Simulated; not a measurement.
# PtBr2, r2SCAN: a self-consistent calculation at fixed positions

Program: an electronic-structure code (development build), plane waves with its own PAW datasets. The cell is a known structure type with other elements put in, then strained and with its atoms displaced. It was generated, and needn't be a real material.

## Input

Lengths are in Å, energies in eV and positions fractional. Keys for the starting density, mixing and convergence are left out.

```yaml
crystal:
  lattice:
    - [3.709739, -0.001364, 0.075908]
    - [-1.856051, 3.373303, -0.00641]
    - [-1.730623, 1.184697, 5.809407]
  atoms:
    - { symbol: Pt, position: [0.989486, 0.998698, 0.026108] }
    - { symbol: Br, position: [0.198583, 0.528522, 0.786501] }
    - { symbol: Br, position: [0.721856, 0.228763, 0.299136] }
kpoints:
  mp_grid: { grid: [6, 6, 3], shift: [0.5, 0.0, 0.5] }
magnetization:
  spin_polarized: false
scf:
  occupations: { method: fermi_dirac }
  lower_state_search: "off"
hamiltonian:
  pseudopotentials: { kind: paw }
  xc: r2scan
basis:
  ecutwfc: 500
```

## Result

- Free energy: -18120.8308 eV per cell, -6040.2769 eV per atom (its zero depends on the PAW datasets)
- Energy extrapolated to zero smearing: -18120.7837 eV per cell
- Valence electrons: 32
- k-points at the start of the run: 54
- Spin: not polarised

Electrons near each atom are the smooth valence density's integral over a sphere (radii in Å: Pt 1.40, Br 1.40). The spheres may overlap, only waves up to 11 Å⁻¹ are summed, and the values aren't ionic charges.

| Atom | Electrons |
|---|---|
| Pt 1 | 17.19 |
| Br 2 | 6.65 |
| Br 3 | 6.07 |

Long-wave Fourier components of the smooth valence density, as its integral over the cell times exp(-iG·r), in electrons:

| h k l | d, Å | Re | Im |
|---|---|---|---|
| 0 0 1 | 5.832 | 14.9 | -2.42 |
| 0 1 0 | 3.299 | 8.96 | -2.65 |
| 1 0 0 | 3.219 | 11.9 | 0.87 |
| 1 -1 -1 | 3.180 | 14.4 | 1.64 |
| 0 1 1 | 3.167 | 6.95 | -4.09 |
| 1 -1 0 | 3.075 | 6.75 | 3.09 |
| 1 0 -1 | 2.999 | 5.72 | -0.38 |
| 0 0 2 | 2.916 | 5.47 | -0.60 |
| 1 0 1 | 2.667 | 13.9 | -1.03 |
| 0 1 -1 | 2.646 | 11.4 | 4.68 |
| 1 -1 -2 | 2.576 | 11.7 | 3.57 |
| 0 1 2 | 2.452 | 10.5 | -2.23 |
| 1 -1 1 | 2.415 | 7.37 | 0.38 |
| 1 0 -2 | 2.327 | 7.59 | 3.12 |

This state isn't known to be the ground state.
